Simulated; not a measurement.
# Cd4P6Cl2, a composed functional: a self-consistent calculation at fixed positions

Program: an electronic-structure code (development build), plane waves with its own PAW datasets. The cell is a known structure type with other elements put in, at an estimated volume, with no exact symmetry. It was generated, and needn't be a real material.

## Input

Lengths are in Å, energies in eV and positions fractional. Keys for the starting density, mixing and convergence are left out.

```yaml
crystal:
  lattice:
    - [4.04272072, 4.54552598, -0.00550843]
    - [4.02587892, -4.53058614, 0.04280942]
    - [1.39843861, 0.04256039, -7.4675504]
  atoms:
    - { symbol: Cd, position: [0.147127, 0.839211, 0.014106] }
    - { symbol: Cd, position: [0.857055, 0.211153, 0.485939] }
    - { symbol: Cd, position: [0.645659, 0.37468, 0.897897] }
    - { symbol: Cd, position: [0.357354, 0.617144, 0.408433] }
    - { symbol: P, position: [0.172017, 0.103575, 0.694146] }
    - { symbol: P, position: [0.065628, 0.176883, 0.196518] }
    - { symbol: P, position: [0.018433, 0.464595, 0.950685] }
    - { symbol: P, position: [0.44659, 0.001215, 0.437515] }
    - { symbol: P, position: [0.40752, 0.303575, 0.210839] }
    - { symbol: P, position: [0.308719, 0.366727, 0.739492] }
    - { symbol: Cl, position: [0.60588, 0.884956, 0.998318] }
    - { symbol: Cl, position: [0.917102, 0.589283, 0.506242] }
kpoints:
  mp_grid: { grid: [3, 3, 3], shift: [0.0, 0.0, 0.5] }
magnetization:
  spin_polarized: false
scf:
  occupations: { method: fermi_dirac }
  lower_state_search: "off"
hamiltonian:
  pseudopotentials: { kind: paw }
  xc: { exchange: { rpw86: 0.13, pbe: 0.87 }, correlation: lda }
basis:
  ecutwfc: 420
```

## Result

- Free energy: -40097.9936 eV per cell, -3341.4995 eV per atom (its zero depends on the PAW datasets)
- Energy extrapolated to zero smearing: -40097.9886 eV per cell
- Valence electrons: 124
- k-points at the start of the run: 14
- Spin: not polarised

Electrons near each atom are the smooth valence density's integral over a sphere (radii in Å: Cd 1.40, P 1.39, Cl 1.28). The spheres may overlap, only waves up to 11 Å⁻¹ are summed, and the values aren't ionic charges.

| Atom | Electrons |
|---|---|
| Cd 1 | 18.75 |
| Cd 2 | 18.89 |
| Cd 3 | 18.87 |
| Cd 4 | 18.84 |
| P 5 | 5.06 |
| P 6 | 4.68 |
| P 7 | 4.59 |
| P 8 | 4.42 |
| P 9 | 4.68 |
| P 10 | 5.19 |
| Cl 11 | 6.21 |
| Cl 12 | 6.33 |

Long-wave Fourier components of the smooth valence density, as its integral over the cell times exp(-iG·r), in electrons:

| h k l | d, Å | Re | Im |
|---|---|---|---|
| 0 0 1 | 7.474 | 0.12 | -2.14 |
| 1 0 0 | 5.980 | 1.21 | -5.83 |
| 0 1 0 | 5.970 | -11.4 | -8.89 |
| 1 0 1 | 5.031 | -15.6 | -2.82 |
| 0 1 1 | 4.986 | 19.5 | 6.65 |
| 1 -1 0 | 4.538 | -17.4 | -1.69 |
| 0 1 -1 | 4.398 | -3.69 | 14.0 |
| 1 0 -1 | 4.375 | 9.57 | -3.16 |
| 1 1 0 | 3.969 | 43.6 | -6.22 |
| 1 -1 1 | 3.897 | 21.6 | -39.6 |
| 1 -1 -1 | 3.861 | -12.5 | -42.5 |
| 1 1 1 | 3.799 | 2.63 | 1.69 |
| 0 0 2 | 3.737 | 44.6 | 26.7 |
| 1 0 2 | 3.393 | 5.23 | -10.5 |

This state isn't known to be the ground state.
